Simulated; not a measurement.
# Li3GeBi2, PBE: a self-consistent calculation at fixed positions

Program: an electronic-structure code (development build), plane waves with its own PAW datasets. The cell is a known structure type with other elements put in, then strained and with its atoms displaced. It was generated, and needn't be a real material.

## Input

Lengths are in Å, energies in eV and positions fractional. Keys for the starting density, mixing and convergence are left out.

```yaml
crystal:
  lattice:
    - [2.29986, 3.810186, -0.034612]
    - [-2.248638, 3.780613, -0.031275]
    - [-0.005294, -0.060361, 6.93922]
  atoms:
    - { symbol: Li, position: [0.331934, 0.287472, 0.658799] }
    - { symbol: Li, position: [0.667651, 0.732062, 0.292326] }
    - { symbol: Li, position: [0.985578, 0.958663, 0.483866] }
    - { symbol: Ge, position: [0.02485, 0.96961, 0.972637] }
    - { symbol: Bi, position: [0.377954, 0.315373, 0.237933] }
    - { symbol: Bi, position: [0.668845, 0.649459, 0.76423] }
kpoints:
  mp_grid: { grid: [5, 5, 3], shift: [0.5, 0.5, 0.0] }
magnetization:
  spin_polarized: false
scf:
  occupations: { method: gaussian, width: 0.0982 }
  lower_state_search: "off"
hamiltonian:
  pseudopotentials: { kind: paw }
  xc: pbe
basis:
  ecutwfc: 420
```

## Result

- Free energy: -29702.5317 eV per cell, -4950.4220 eV per atom (its zero depends on the PAW datasets)
- Energy extrapolated to zero smearing: -29702.5250 eV per cell
- Valence electrons: 53
- k-points at the start of the run: 38
- Spin: not polarised

Electrons near each atom are the smooth valence density's integral over a sphere (radii in Å: Li 1.40, Ge 1.40, Bi 1.40). The spheres may overlap, only waves up to 11 Å⁻¹ are summed, and the values aren't ionic charges.

| Atom | Electrons |
|---|---|
| Li 1 | 2.88 |
| Li 2 | 3.08 |
| Li 3 | 2.61 |
| Ge 4 | 12.64 |
| Bi 5 | 13.00 |
| Bi 6 | 12.96 |

Long-wave Fourier components of the smooth valence density, as its integral over the cell times exp(-iG·r), in electrons:

| h k l | d, Å | Re | Im |
|---|---|---|---|
| 0 0 1 | 6.938 | 10.1 | 1.53 |
| 1 0 0 | 3.924 | -1.35 | 0.27 |
| 0 1 0 | 3.879 | 2.18 | 1.54 |
| 1 1 0 | 3.795 | 2.01 | 1.58 |
| 0 0 2 | 3.469 | -8.90 | 3.35 |
| 1 0 -1 | 3.431 | 18.8 | -4.85 |
| 1 0 1 | 3.401 | -2.60 | 2.69 |
| 0 1 -1 | 3.397 | 19.8 | 2.32 |
| 0 1 1 | 3.374 | -4.45 | 1.60 |
| 1 1 -1 | 3.354 | -5.13 | -2.14 |
| 1 1 1 | 3.305 | 22.7 | 0.46 |
| 1 0 -2 | 2.612 | 22.3 | -6.74 |
| 0 1 -2 | 2.596 | 21.3 | -1.28 |
| 1 0 2 | 2.586 | 15.3 | 0.80 |

This state isn't known to be the ground state.
